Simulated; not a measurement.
# GdPd2In, PBE with spin-orbit coupling: a self-consistent calculation at fixed positions

Program: an electronic-structure code (development build), plane waves with its own PAW datasets. The cell is a crystal's, with a point defect. It was generated, and needn't be a real material.

## Input

Lengths are in Å, energies in eV and positions fractional. Keys for the starting density, mixing and convergence are left out.

```yaml
crystal:
  lattice:
    - [-0.000708, 3.477812, 3.260159]
    - [3.140079, 0.083465, 3.175987]
    - [3.285948, 3.539508, -0.062404]
  atoms:
    - { symbol: Gd, position: [0.511257, 0.500318, 0.486956], spin: 7, spin_axis: [0.68031, 0.73281, -0.01292] }
    - { symbol: Pd, position: [0.001727, 0.994018, 0.991866], spin: 1, spin_axis: [0.68031, 0.73281, -0.01292] }
    - { symbol: In, position: [0.252746, 0.258852, 0.247062] }
    - { symbol: Pd, position: [0.745545, 0.761741, 0.762399], spin: 1, spin_axis: [0.68031, 0.73281, -0.01292] }
kpoints:
  mp_grid: { grid: [5, 5, 5], shift: [0.0, 0.5, 0.0] }
magnetization:
  noncollinear: true
  spin_orbit: true
scf:
  occupations: { method: fermi_dirac }
hamiltonian:
  pseudopotentials: { kind: paw_fr }
  xc: pbe
basis:
  ecutwfc: 420
```

## Result

- Free energy: -28893.5749 eV per cell, -7223.3937 eV per atom (its zero depends on the PAW datasets)
- Energy extrapolated to zero smearing: -28893.5323 eV per cell
- Valence electrons: 67
- k-points at the start of the run: 125
- Spin: spinor wavefunctions
- Total spin moment of the cell: about (5.8, 1.6, -3.9) μB

Electrons near each atom are the smooth valence density's integral over a sphere (radii in Å: Gd 1.40, Pd 1.40, In 1.40). The spheres may overlap, only waves up to 11 Å⁻¹ are summed, and the values aren't ionic charges. The spin moments are the program's own, under a smooth weight round each atom that overlaps its neighbours', so an atom can show some of a neighbour's spin and they needn't add up to the total.

| Atom | Electrons | Spin moment (x, y, z), μB |
|---|---|---|
| Gd 1 | 15.97 | 5.40, 1.46, -3.56 |
| Pd 2 | 17.33 | 0.01, 0.00, -0.01 |
| In 3 | 11.74 | 0.02, 0.01, -0.01 |
| Pd 4 | 17.39 | 0.03, 0.01, -0.02 |

Long-wave Fourier components of the smooth valence density, as its integral over the cell times exp(-iG·r), in electrons:

| h k l | d, Å | Re | Im |
|---|---|---|---|
| 0 0 1 | 3.921 | 2.45 | 4.26 |
| 1 0 0 | 3.828 | 0.69 | 5.34 |
| 1 1 1 | 3.815 | -0.03 | -3.56 |
| 0 1 0 | 3.693 | 1.73 | 5.08 |
| 1 0 1 | 3.464 | 3.18 | 1.29 |
| 1 1 0 | 3.247 | 3.02 | 0.68 |
| 0 1 1 | 3.209 | 3.07 | 4.13 |
| 1 1 2 | 2.407 | 32.9 | -0.14 |
| 2 1 1 | 2.378 | 32.6 | -1.19 |
| 0 1 -1 | 2.360 | 32.3 | -1.19 |
| 1 0 -1 | 2.336 | 31.9 | -1.02 |
| 1 -1 0 | 2.304 | 31.4 | 0.15 |
| 1 2 1 | 2.232 | 30.0 | -1.24 |
| 1 0 2 | 2.092 | -0.18 | -2.72 |

This state isn't known to be the ground state.
